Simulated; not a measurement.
# Ga2N3Ce3Ni2, r2SCAN +U: a self-consistent calculation at fixed positions

Program: an electronic-structure code (development build), plane waves with its own PAW datasets. The cell is a known structure type with other elements put in, then strained and with its atoms displaced. It was generated, and needn't be a real material.

## Input

Lengths are in Å, energies in eV and positions fractional. Keys for the starting density, mixing and convergence are left out.

```yaml
crystal:
  lattice:
    - [0.005082, 3.789629, -0.002886]
    - [3.791714, 0.005082, 0.000159]
    - [1.897948, 1.905527, -10.751198]
  atoms:
    - { symbol: Ga, position: [0.2047, 0.19894, 0.602332] }
    - { symbol: Ga, position: [0.799305, 0.814023, 0.389531] }
    - { symbol: "N", position: [0.107829, 0.101824, 0.777713] }
    - { symbol: "N", position: [0.890576, 0.885538, 0.224984] }
    - { symbol: Ce, position: [0.36003, 0.373201, 0.252742] }
    - { symbol: Ce, position: [0.641528, 0.618538, 0.751272] }
    - { symbol: "N", position: [0.496249, 0.50818, 0.998613] }
    - { symbol: Ce, position: [0.016724, 0.014276, 0.997988] }
    - { symbol: Ni, position: [0.255669, 0.757852, 0.495598] }
    - { symbol: Ni, position: [0.73866, 0.267075, 0.49674] }
kpoints:
  mp_grid: { grid: [5, 5, 2], shift: [0.0, 0.0, 0.5] }
magnetization:
  spin_polarized: true
scf:
  occupations: { method: fermi_dirac }
hamiltonian:
  pseudopotentials: { kind: paw }
  xc: r2scan
  hubbard:
    projectors: all-electron-ortho-atomic
    sites:
      - { species: Ce, l: f, u: 4.86, j: 0.94 }
      - { species: Ni, l: d, u: 3.3, j: 0.71 }
    double_counting: amf
total_charge: -2
basis:
  ecutwfc: 500
```

## Result

- Free energy: -40178.9885 eV per cell, -4017.8989 eV per atom (its zero depends on the PAW datasets)
- Energy extrapolated to zero smearing: -40178.9306 eV per cell
- Valence electrons: 115
- k-points at the start of the run: 25
- Spin: collinear
- Total spin moment of the cell: about 1.8 μB

Electrons near each atom are the smooth valence density's integral over a sphere (radii in Å: Ga 1.40, N 1.02, Ce 1.40, Ni 1.38). The spheres may overlap, only waves up to 11 Å⁻¹ are summed, and the values aren't ionic charges. The spin moments are the program's own, from other spheres that don't overlap.

| Atom | Electrons | Spin moment, μB |
|---|---|---|
| Ga 1 | 13.33 | 0.00 |
| Ga 2 | 13.59 | 0.00 |
| N 3 | 4.96 | -0.01 |
| N 4 | 5.03 | -0.01 |
| Ce 5 | 9.55 | 0.99 |
| Ce 6 | 9.52 | 0.99 |
| N 7 | 4.78 | 0.02 |
| Ce 8 | 9.52 | -0.94 |
| Ni 9 | 18.44 | 0.39 |
| Ni 10 | 18.45 | 0.39 |

Long-wave Fourier components of the smooth valence density, as its integral over the cell times exp(-iG·r), in electrons:

| h k l | d, Å | Re | Im |
|---|---|---|---|
| 0 0 1 | 10.750 | -37.5 | -1.18 |
| 0 0 2 | 5.375 | 25.5 | 2.74 |
| 0 1 0 | 3.734 | 5.76 | -0.56 |
| 0 1 1 | 3.734 | 6.63 | -0.38 |
| 1 0 1 | 3.733 | 7.41 | -0.41 |
| 1 0 0 | 3.731 | 4.83 | -0.80 |
| 0 0 3 | 3.583 | -14.7 | -1.06 |
| 1 0 2 | 3.352 | -13.2 | -1.50 |
| 0 1 -1 | 3.352 | -10.1 | 0.81 |
| 0 1 2 | 3.351 | -11.3 | -0.44 |
| 1 0 -1 | 3.348 | -7.71 | -0.10 |
| 1 0 3 | 2.845 | 19.7 | 0.62 |
| 0 1 -2 | 2.844 | 17.4 | -1.86 |
| 0 1 3 | 2.844 | 19.1 | 0.32 |

This state isn't known to be the ground state. An open f shell has many self-consistent states, and a run often ends in a higher one.
